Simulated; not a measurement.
# Tl2F6LaMo, a composed functional: a self-consistent calculation at fixed positions

Program: an electronic-structure code (development build), plane waves with its own PAW datasets. The cell is a known structure type with other elements put in, at an estimated volume. It was generated, and needn't be a real material.

## Input

Lengths are in Å, energies in eV and positions fractional. Keys for the starting density, mixing and convergence are left out.

```yaml
crystal:
  lattice:
    - [0.0, 4.47599227, 4.47599227]
    - [4.47599227, 0.0, 4.47599227]
    - [4.47599227, 4.47599227, 0.0]
  atoms:
    - { symbol: Tl, position: [0.25, 0.25, 0.25] }
    - { symbol: Tl, position: [0.75, 0.75, 0.75] }
    - { symbol: F, position: [0.765, 0.235, 0.235] }
    - { symbol: F, position: [0.235, 0.765, 0.235] }
    - { symbol: F, position: [0.235, 0.765, 0.765] }
    - { symbol: F, position: [0.765, 0.235, 0.765] }
    - { symbol: F, position: [0.235, 0.235, 0.765] }
    - { symbol: F, position: [0.765, 0.765, 0.235] }
    - { symbol: La, position: [0.5, 0.5, 0.5] }
    - { symbol: Mo, position: [0.0, 0.0, 0.0] }
kpoints:
  mp_grid: { grid: [4, 4, 4], shift: [0.0, 0.0, 0.0] }
magnetization:
  spin_polarized: false
scf:
  occupations: { method: gaussian, width: 0.032 }
  lower_state_search: "off"
hamiltonian:
  pseudopotentials: { kind: paw }
  xc: { exchange: { rpbe: 0.43, slater: 0.57 }, correlation: pbe }
basis:
  ecutwfc: 420
```

## Result

- Free energy: -38215.5088 eV per cell, -3821.5509 eV per atom (its zero depends on the PAW datasets)
- Energy extrapolated to zero smearing: -38215.5044 eV per cell
- Valence electrons: 93
- k-points at the start of the run: 8
- Spin: not polarised

Electrons near each atom are the smooth valence density's integral over a sphere (radii in Å: Tl 1.40, F 0.96, La 1.40, Mo 1.40). The spheres may overlap, only waves up to 11 Å⁻¹ are summed, and the values aren't ionic charges.

| Atom | Electrons |
|---|---|
| Tl 1 | 11.14 |
| Tl 2 | 11.14 |
| F 3 | 6.68 |
| F 4 | 6.68 |
| F 5 | 6.68 |
| F 6 | 6.68 |
| F 7 | 6.68 |
| F 8 | 6.68 |
| La 9 | 8.22 |
| Mo 10 | 12.68 |

Long-wave Fourier components of the smooth valence density, as its integral over the cell times exp(-iG·r), in electrons:

| h k l | d, Å | Re | Im |
|---|---|---|---|
| 0 1 0 | 5.168 | 7.38 | 0.00 |
| 1 0 0 | 5.168 | 7.38 | 0.00 |
| 1 1 1 | 5.168 | 7.38 | 0.00 |
| 0 0 1 | 5.168 | 7.38 | 0.00 |
| 0 1 1 | 4.476 | 10.8 | 0.00 |
| 1 0 1 | 4.476 | 10.8 | 0.00 |
| 1 1 0 | 4.476 | 10.8 | 0.00 |
| 1 -1 0 | 3.165 | 16.2 | 0.00 |
| 1 2 1 | 3.165 | 16.2 | 0.00 |
| 2 1 1 | 3.165 | 16.2 | 0.00 |
| 0 1 -1 | 3.165 | 16.2 | 0.00 |
| 1 0 -1 | 3.165 | 16.2 | 0.00 |
| 1 1 2 | 3.165 | 16.2 | 0.00 |
| 0 2 1 | 2.699 | 2.58 | 0.00 |

This state isn't known to be the ground state.
